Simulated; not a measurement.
# Nb2H2Se2, HSE06: a self-consistent calculation at fixed positions

Program: an electronic-structure code (development build), plane waves with its own PAW datasets. The cell is a known structure type with other elements put in, then strained and with its atoms displaced. It was generated, and needn't be a real material.

## Input

Lengths are in Å, energies in eV and positions fractional. Keys for the starting density, mixing and convergence are left out.

```yaml
crystal:
  lattice:
    - [0.0064, -0.011468, 4.474485]
    - [3.245764, -0.000168, 0.004657]
    - [1.619392, 5.635124, -2.249331]
  atoms:
    - { symbol: Nb, position: [0.635213, 0.875498, 0.249105] }
    - { symbol: Nb, position: [0.383247, 0.130667, 0.754453] }
    - { symbol: H, position: [0.246878, 0.493272, 0.999419] }
    - { symbol: H, position: [0.782209, 0.497991, 0.000895] }
    - { symbol: Se, position: [0.217968, 0.796734, 0.419288] }
    - { symbol: Se, position: [0.797983, 0.174444, 0.572617] }
kpoints:
  mp_grid: { grid: [3, 4, 2], shift: [0, 0, 0] }
magnetization:
  spin_polarized: false
scf:
  occupations: { method: gaussian, width: 0.0826 }
hamiltonian:
  pseudopotentials: { kind: paw }
  xc: hse06
basis:
  ecutwfc: 420
```

## Result

The hybrid ran on the mesh above. Its free energy and density were then corrected to a 4×6×3 mesh, by adding the change that a PBE run showed between the two meshes.

- Free energy: -20080.1595 eV per cell, -3346.6933 eV per atom (its zero depends on the PAW datasets)
- Valence electrons: 60
- k-points at the start of the run: 14
- Spin: not polarised

Electrons near each atom are the smooth valence density's integral over a sphere (radii in Å: Nb 1.40, H 0.66, Se 1.40). The spheres may overlap, only waves up to 11 Å⁻¹ are summed, and the values aren't ionic charges.

| Atom | Electrons |
|---|---|
| Nb 1 | 11.66 |
| Nb 2 | 11.58 |
| H 3 | 0.56 |
| H 4 | 0.55 |
| Se 5 | 15.67 |
| Se 6 | 15.70 |

Long-wave Fourier components of the smooth valence density, as its integral over the cell times exp(-iG·r), in electrons:

| h k l | d, Å | Re | Im |
|---|---|---|---|
| 0 0 1 | 5.629 | -22.9 | -0.65 |
| 1 0 -1 | 4.165 | -7.01 | 0.14 |
| 1 0 0 | 4.151 | -6.06 | 0.39 |
| 0 1 0 | 3.119 | 16.8 | 0.54 |
| 0 1 1 | 3.119 | 11.0 | -0.11 |
| 1 0 -2 | 2.883 | -4.84 | 1.07 |
| 1 0 1 | 2.868 | -4.97 | -0.29 |
| 0 0 2 | 2.815 | 0.76 | 0.89 |
| 1 1 0 | 2.631 | 8.00 | 1.73 |
| 1 -1 -1 | 2.624 | 7.73 | -2.93 |
| 0 1 -1 | 2.455 | -22.8 | -0.89 |
| 0 1 2 | 2.455 | -18.3 | -1.20 |
| 1 1 -1 | 2.386 | -15.2 | -0.23 |
| 1 -1 -2 | 2.381 | -17.6 | 3.32 |

This state isn't known to be the ground state.
